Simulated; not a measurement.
# B2Sn5Rh6, a composed functional: a self-consistent calculation at fixed positions

Program: an electronic-structure code (development build), plane waves with its own PAW datasets. The cell matches entry 1510817 of the Crystallography Open Database, at 0.991 times its volume per atom.

## Input

Lengths are in Å, energies in eV and positions fractional. Keys for the starting density, mixing and convergence are left out.

```yaml
crystal:
  lattice:
    - [6.52781508, 0.0, 0.0]
    - [-3.26390754, 5.65324936, 0.0]
    - [0.0, 0.0, 5.55602001]
  atoms:
    - { symbol: B, position: [0.0, 0.0, 0.5] }
    - { symbol: Sn, position: [0.0, 0.5982, 0.0] }
    - { symbol: Sn, position: [0.5982, 0.0, 0.0] }
    - { symbol: Sn, position: [0.4018, 0.4018, 0.0] }
    - { symbol: B, position: [0.0, 0.0, 0.0] }
    - { symbol: Sn, position: [0.3333, 0.6667, 0.5] }
    - { symbol: Sn, position: [0.6667, 0.3333, 0.5] }
    - { symbol: Rh, position: [0.2551, 0.0, 0.2542] }
    - { symbol: Rh, position: [0.7449, 0.7449, 0.7458] }
    - { symbol: Rh, position: [0.0, 0.2551, 0.2542] }
    - { symbol: Rh, position: [0.2551, 0.0, 0.7458] }
    - { symbol: Rh, position: [0.7449, 0.7449, 0.2542] }
    - { symbol: Rh, position: [0.0, 0.2551, 0.7458] }
kpoints:
  mp_grid: { grid: [3, 3, 3], shift: [0.0, 0.0, 0.5] }
magnetization:
  spin_polarized: false
scf:
  occupations: { method: fermi_dirac }
  lower_state_search: "off"
hamiltonian:
  pseudopotentials: { kind: paw }
  xc:
    exchange: { pbe: { weight: 1.0, kappa: 1.293, mu: 0.1724 } }
    correlation: lda
basis:
  ecutwfc: 420
```

## Result

- Free energy: -69075.7815 eV per cell, -5313.5217 eV per atom (its zero depends on the PAW datasets)
- Energy extrapolated to zero smearing: -69075.7176 eV per cell
- Valence electrons: 178
- k-points at the start of the run: 8
- Spin: not polarised

Electrons near each atom are the smooth valence density's integral over a sphere (radii in Å: B 1.15, Sn 1.40, Rh 1.40). The spheres may overlap, only waves up to 11 Å⁻¹ are summed, and the values aren't ionic charges.

| Atom | Electrons |
|---|---|
| B 1 | 3.18 |
| Sn 2 | 12.49 |
| Sn 3 | 12.49 |
| Sn 4 | 12.49 |
| B 5 | 3.18 |
| Sn 6 | 12.30 |
| Sn 7 | 12.30 |
| Rh 8 | 16.65 |
| Rh 9 | 16.64 |
| Rh 10 | 16.65 |
| Rh 11 | 16.65 |
| Rh 12 | 16.64 |
| Rh 13 | 16.65 |

Long-wave Fourier components of the smooth valence density, as its integral over the cell times exp(-iG·r), in electrons:

| h k l | d, Å | Re | Im |
|---|---|---|---|
| 1 -1 0 | 5.653 | 13.4 | 0.00 |
| 0 1 0 | 5.653 | 13.4 | 0.00 |
| 1 0 0 | 5.653 | 13.4 | 0.00 |
| 0 0 1 | 5.556 | 9.17 | 0.00 |
| 1 -1 1 | 3.963 | 3.05 | 0.00 |
| 1 -1 -1 | 3.963 | 3.05 | 0.00 |
| 0 1 1 | 3.963 | 3.04 | 0.00 |
| 0 1 -1 | 3.963 | 3.04 | 0.00 |
| 1 0 1 | 3.963 | 3.04 | 0.00 |
| 1 0 -1 | 3.963 | 3.04 | 0.00 |
| 1 -2 0 | 3.264 | -15.3 | -29.1 |
| 2 -1 0 | 3.264 | -15.3 | 29.1 |
| 1 1 0 | 3.264 | -15.3 | -29.1 |
| 2 -2 0 | 2.827 | -12.7 | 0.00 |

This state isn't known to be the ground state.
